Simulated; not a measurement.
# I2Cs2H4O8, revPBE: a self-consistent calculation at fixed positions

Program: an electronic-structure code (development build), plane waves with its own PAW datasets. The cell is a known structure type with other elements put in, then strained and with its atoms displaced. It was generated, and needn't be a real material.

## Input

Lengths are in Å, energies in eV and positions fractional. Keys for the starting density, mixing and convergence are left out.

```yaml
crystal:
  lattice:
    - [-0.002812, 5.925735, 4.323205]
    - [0.036036, -5.904841, 4.293729]
    - [6.192023, -0.030593, -4.28416]
  atoms:
    - { symbol: I, position: [0.012372, 0.997737, 0.999431] }
    - { symbol: I, position: [0.748698, 0.251449, 0.509255] }
    - { symbol: Cs, position: [0.484707, 0.488824, 0.996927] }
    - { symbol: Cs, position: [0.234549, 0.739234, 0.490837] }
    - { symbol: H, position: [0.997352, 0.631587, 0.913953] }
    - { symbol: H, position: [0.724529, 0.080793, 0.076973] }
    - { symbol: H, position: [0.836638, 0.975134, 0.580661] }
    - { symbol: H, position: [0.397849, 0.248752, 0.415708] }
    - { symbol: O, position: [0.218134, 0.272899, 0.232929] }
    - { symbol: O, position: [0.031189, 0.975301, 0.761737] }
    - { symbol: O, position: [0.72355, 0.288179, 0.260447] }
    - { symbol: O, position: [0.015499, 0.45855, 0.738906] }
    - { symbol: O, position: [0.026478, 0.788862, 0.054384] }
    - { symbol: O, position: [0.733309, 0.966594, 0.954432] }
    - { symbol: O, position: [0.711434, 0.980821, 0.440919] }
    - { symbol: O, position: [0.532569, 0.271632, 0.556528] }
kpoints:
  mp_grid: { grid: [3, 3, 3], shift: [0.0, 0.5, 0.0] }
magnetization:
  spin_polarized: false
scf:
  occupations: { method: fermi_dirac, width: 0.0132 }
  lower_state_search: "off"
hamiltonian:
  pseudopotentials: { kind: paw }
  xc: revpbe
basis:
  ecutwfc: 420
```

## Result

- Free energy: -30994.2769 eV per cell, -1937.1423 eV per atom (its zero depends on the PAW datasets)
- Energy extrapolated to zero smearing: -30994.2769 eV per cell
- Valence electrons: 104
- k-points at the start of the run: 14
- Spin: not polarised

Electrons near each atom are the smooth valence density's integral over a sphere (radii in Å: I 1.40, Cs 1.40, H 0.66, O 0.95). The spheres may overlap, only waves up to 11 Å⁻¹ are summed, and the values aren't ionic charges.

| Atom | Electrons |
|---|---|
| I 1 | 16.67 |
| I 2 | 16.61 |
| Cs 3 | 6.69 |
| Cs 4 | 6.69 |
| H 5 | 0.67 |
| H 6 | 0.84 |
| H 7 | 0.68 |
| H 8 | 0.78 |
| O 9 | 5.71 |
| O 10 | 5.76 |
| O 11 | 5.64 |
| O 12 | 5.75 |
| O 13 | 5.94 |
| O 14 | 5.87 |
| O 15 | 5.89 |
| O 16 | 5.94 |

Long-wave Fourier components of the smooth valence density, as its integral over the cell times exp(-iG·r), in electrons:

| h k l | d, Å | Re | Im |
|---|---|---|---|
| 0 0 1 | 6.208 | 0.52 | 0.22 |
| 1 0 0 | 6.092 | 18.3 | 16.8 |
| 0 1 0 | 6.090 | 17.8 | -18.6 |
| 1 0 -1 | 6.079 | 19.2 | -20.1 |
| 0 1 -1 | 6.038 | 17.4 | 18.2 |
| 1 -1 0 | 5.915 | 0.00 | -1.86 |
| 1 1 -1 | 4.308 | -0.42 | -1.34 |
| 1 -1 -1 | 4.297 | 36.8 | -0.06 |
| 1 -1 1 | 4.269 | 36.9 | -0.60 |
| 0 1 1 | 3.572 | 3.84 | 17.8 |
| 1 0 1 | 3.564 | 17.5 | -3.06 |
| 1 0 -2 | 3.557 | 0.88 | 16.8 |
| 1 1 0 | 3.553 | 30.2 | 19.4 |
| 0 1 -2 | 3.540 | 20.6 | -1.59 |

This state isn't known to be the ground state.
